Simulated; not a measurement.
# NbCrF6, r2SCAN: a self-consistent calculation at fixed positions

Program: an electronic-structure code (development build), plane waves with its own PAW datasets. The cell is strained, with displaced atoms. It was generated, and needn't be a real material.

## Input

Lengths are in Å, energies in eV and positions fractional. Keys for the starting density, mixing and convergence are left out.

```yaml
crystal:
  lattice:
    - [-0.022928, 5.543312, -0.018632]
    - [5.587398, -0.022928, -0.029936]
    - [2.805072, 2.774406, -4.249993]
  atoms:
    - { symbol: Nb, position: [0.997986, 0.995073, 0.004846] }
    - { symbol: Cr, position: [0.49496, 0.497051, 0.011793] }
    - { symbol: F, position: [0.244352, 0.238377, 0.001351] }
    - { symbol: F, position: [0.236358, 0.746913, 0.002308] }
    - { symbol: F, position: [0.753844, 0.749168, 0.002991] }
    - { symbol: F, position: [0.746354, 0.243977, 0.985224] }
    - { symbol: F, position: [0.209293, 0.214569, 0.577169] }
    - { symbol: F, position: [0.791229, 0.78079, 0.429821] }
kpoints:
  mp_grid: { grid: [4, 4, 4], shift: [0.0, 0.0, 0.0] }
magnetization:
  spin_polarized: false
scf:
  occupations: { method: gaussian, width: 0.2362 }
  lower_state_search: "off"
hamiltonian:
  pseudopotentials: { kind: paw }
  xc: r2scan
basis:
  ecutwfc: 500
```

## Result

- Free energy: -12807.8808 eV per cell, -1600.9851 eV per atom (its zero depends on the PAW datasets)
- Energy extrapolated to zero smearing: -12807.7827 eV per cell
- Valence electrons: 69
- k-points at the start of the run: 36
- Spin: not polarised

Electrons near each atom are the smooth valence density's integral over a sphere (radii in Å: Nb 1.40, Cr 1.40, F 0.96). The spheres may overlap, only waves up to 11 Å⁻¹ are summed, and the values aren't ionic charges.

| Atom | Electrons |
|---|---|
| Nb 1 | 12.72 |
| Cr 2 | 13.32 |
| F 3 | 6.81 |
| F 4 | 6.81 |
| F 5 | 6.81 |
| F 6 | 6.79 |
| F 7 | 6.83 |
| F 8 | 6.83 |

Long-wave Fourier components of the smooth valence density, as its integral over the cell times exp(-iG·r), in electrons:

| h k l | d, Å | Re | Im |
|---|---|---|---|
| 0 1 1 | 4.684 | 2.37 | 0.68 |
| 1 0 1 | 4.649 | 0.58 | 0.25 |
| 0 1 0 | 4.638 | 0.99 | 0.11 |
| 1 0 0 | 4.621 | 1.84 | -0.22 |
| 0 0 1 | 4.226 | 33.5 | -0.52 |
| 1 -1 0 | 3.951 | 31.3 | -0.94 |
| 1 1 1 | 3.919 | 31.1 | 0.85 |
| 1 1 2 | 2.891 | 5.74 | 0.81 |
| 1 -1 -1 | 2.890 | 6.19 | 0.77 |
| 1 -1 1 | 2.882 | 5.66 | -1.71 |
| 1 1 0 | 2.856 | 5.83 | 1.01 |
| 0 2 1 | 2.793 | 4.63 | -1.76 |
| 2 0 1 | 2.772 | 4.59 | -1.93 |
| 0 1 2 | 2.526 | -7.76 | 1.25 |

This state isn't known to be the ground state.
